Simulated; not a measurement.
# Nb3Ni3Ge3, RPBE: a self-consistent calculation at fixed positions

Program: an electronic-structure code (development build), plane waves with its own PAW datasets. The cell is a known structure type with other elements put in, at an estimated volume. It was generated, and needn't be a real material.

## Input

Lengths are in Å, energies in eV and positions fractional. Keys for the starting density, mixing and convergence are left out.

```yaml
crystal:
  lattice:
    - [6.447309, 0.0, 0.0]
    - [-3.223655, 5.583538, 0.0]
    - [0.0, 0.0, 3.579538]
  atoms:
    - { symbol: Nb, position: [0.582, 0.0, 0.5] }
    - { symbol: Nb, position: [0.418, 0.418, 0.5] }
    - { symbol: Nb, position: [0.0, 0.582, 0.5] }
    - { symbol: Ni, position: [0.252, 0.0, 0.0] }
    - { symbol: Ni, position: [0.748, 0.748, 0.0] }
    - { symbol: Ni, position: [0.0, 0.252, 0.0] }
    - { symbol: Ge, position: [0.3333, 0.6667, 0.0] }
    - { symbol: Ge, position: [0.6667, 0.3333, 0.0] }
    - { symbol: Ge, position: [0.0, 0.0, 0.5] }
kpoints:
  mp_grid: { grid: [3, 3, 5], shift: [0.0, 0.0, 0.0] }
magnetization:
  spin_polarized: false
scf:
  occupations: { method: cold, width: 0.1481 }
  lower_state_search: "off"
hamiltonian:
  pseudopotentials: { kind: paw }
  xc: rpbe
basis:
  ecutwfc: 420
```

## Result

- Free energy: -44117.4112 eV per cell, -4901.9346 eV per atom (its zero depends on the PAW datasets)
- Energy extrapolated to zero smearing: -44117.4170 eV per cell
- Valence electrons: 135
- k-points at the start of the run: 12
- Spin: not polarised

Electrons near each atom are the smooth valence density's integral over a sphere (radii in Å: Nb 1.40, Ni 1.38, Ge 1.40). The spheres may overlap, only waves up to 11 Å⁻¹ are summed, and the values aren't ionic charges.

| Atom | Electrons |
|---|---|
| Nb 1 | 11.40 |
| Nb 2 | 11.40 |
| Nb 3 | 11.40 |
| Ni 4 | 17.92 |
| Ni 5 | 17.92 |
| Ni 6 | 17.92 |
| Ge 7 | 13.62 |
| Ge 8 | 13.62 |
| Ge 9 | 13.47 |

Long-wave Fourier components of the smooth valence density, as the integral over the cell of the density times exp(-iG·r), in electrons:

| h k l | d, Å | Re | Im |
|---|---|---|---|
| 1 0 0 | 5.583 | 8.25 | 0.00 |
| 0 1 0 | 5.583 | 8.25 | 0.00 |
| 1 -1 0 | 5.583 | 8.23 | 0.00 |
| 0 0 1 | 3.579 | 30.5 | 0.00 |
| 1 1 0 | 3.224 | 6.81 | -15.1 |
| 2 -1 0 | 3.224 | 6.81 | 15.1 |
| 1 -2 0 | 3.224 | 6.81 | -15.1 |
| 0 1 1 | 3.014 | -1.09 | 0.00 |
| 0 1 -1 | 3.014 | -1.09 | 0.00 |
| 1 0 1 | 3.014 | -1.09 | 0.00 |
| 1 0 -1 | 3.014 | -1.09 | 0.00 |
| 1 -1 1 | 3.014 | -1.10 | 0.00 |
| 1 -1 -1 | 3.014 | -1.10 | 0.00 |
| 2 0 0 | 2.792 | -0.57 | 0.00 |

This state isn't known to be the ground state. Spin polarisation was switched off, and a magnetic state may lie much lower.
